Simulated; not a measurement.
# Ag2O4Cu2, PBE +U: a self-consistent calculation at fixed positions

Program: an electronic-structure code (development build), plane waves with its own PAW datasets. The cell matches entry 3000420 of the Crystallography Open Database, at 1.036 times its volume per atom.

## Input

Lengths are in Å, energies in eV and positions fractional. Keys for the starting density, mixing and convergence are left out.

```yaml
crystal:
  lattice:
    - [1.53763662, 0.88775228, 6.27042657]
    - [-3.07527323, 1.77550456, 12.54085314]
    - [0.0, -1.77551468, 6.27042657]
  atoms:
    - { symbol: Ag, position: [0.0, 0.0, 0.0] }
    - { symbol: Ag, position: [0.0, 0.5, 0.0] }
    - { symbol: O, position: [0.1112, 0.0556, 0.1112] }
    - { symbol: O, position: [0.1112, 0.5556, 0.1112] }
    - { symbol: O, position: [0.8888, 0.4444, 0.8888] }
    - { symbol: O, position: [0.8888, 0.9444, 0.8888] }
    - { symbol: Cu, position: [0.5, 0.25, 0.5], spin: 1.0 }
    - { symbol: Cu, position: [0.5, 0.75, 0.5], spin: 1.0 }
kpoints:
  mp_grid: { grid: [7, 4, 7], shift: [0.5, 0.0, 0.5] }
magnetization:
  spin_polarized: true
scf:
  occupations: { method: fermi_dirac, width: 0.0105 }
hamiltonian:
  pseudopotentials: { kind: paw }
  xc: pbe
  hubbard:
    projectors: all-electron-ortho-atomic
    sites: [{ species: Cu, l: d, u_eff: 4.83 }]
basis:
  ecutwfc: 420
```

## Result

- Free energy: -30691.1866 eV per cell, -3836.3983 eV per atom (its zero depends on the PAW datasets)
- Energy extrapolated to zero smearing: -30691.1861 eV per cell
- Valence electrons: 100
- k-points at the start of the run: 60
- Spin: collinear
- Total spin moment of the cell: about 3.8 μB

Electrons near each atom are the smooth valence density's integral over a sphere (radii in Å: Ag 1.40, O 0.95, Cu 1.40). The spheres may overlap, only waves up to 11 Å⁻¹ are summed, and the values aren't ionic charges. The spin moments are the program's own, from other spheres that don't overlap.

| Atom | Electrons | Spin moment, μB |
|---|---|---|
| Ag 1 | 18.09 | 0.07 |
| Ag 2 | 18.09 | 0.07 |
| O 3 | 5.57 | 0.47 |
| O 4 | 5.57 | 0.47 |
| O 5 | 5.57 | 0.47 |
| O 6 | 5.57 | 0.47 |
| Cu 7 | 18.88 | 0.79 |
| Cu 8 | 18.88 | 0.79 |

Long-wave Fourier components of the smooth valence density, as the integral over the cell of the density times exp(-iG·r), in electrons:

| h k l | d, Å | Re | Im |
|---|---|---|---|
| 1 2 1 | 6.270 | -12.4 | 0.00 |
| 2 4 2 | 3.135 | 46.3 | 0.00 |
| 0 0 1 | 2.637 | 7.86 | 0.00 |
| 1 0 0 | 2.637 | 7.86 | 0.00 |
| 0 2 0 | 2.637 | 7.86 | 0.00 |
| 0 2 1 | 2.562 | 51.5 | 0.00 |
| 1 2 0 | 2.562 | 51.5 | 0.00 |
| 1 0 1 | 2.562 | 51.5 | 0.00 |
| 2 2 1 | 2.317 | 31.9 | 0.00 |
| 1 2 2 | 2.317 | 31.9 | 0.00 |
| 1 4 1 | 2.317 | 31.9 | 0.00 |
| 2 4 1 | 2.174 | -17.8 | 0.00 |
| 1 4 2 | 2.174 | -17.8 | 0.00 |
| 2 2 2 | 2.174 | -17.8 | 0.00 |

This state isn't known to be the ground state.
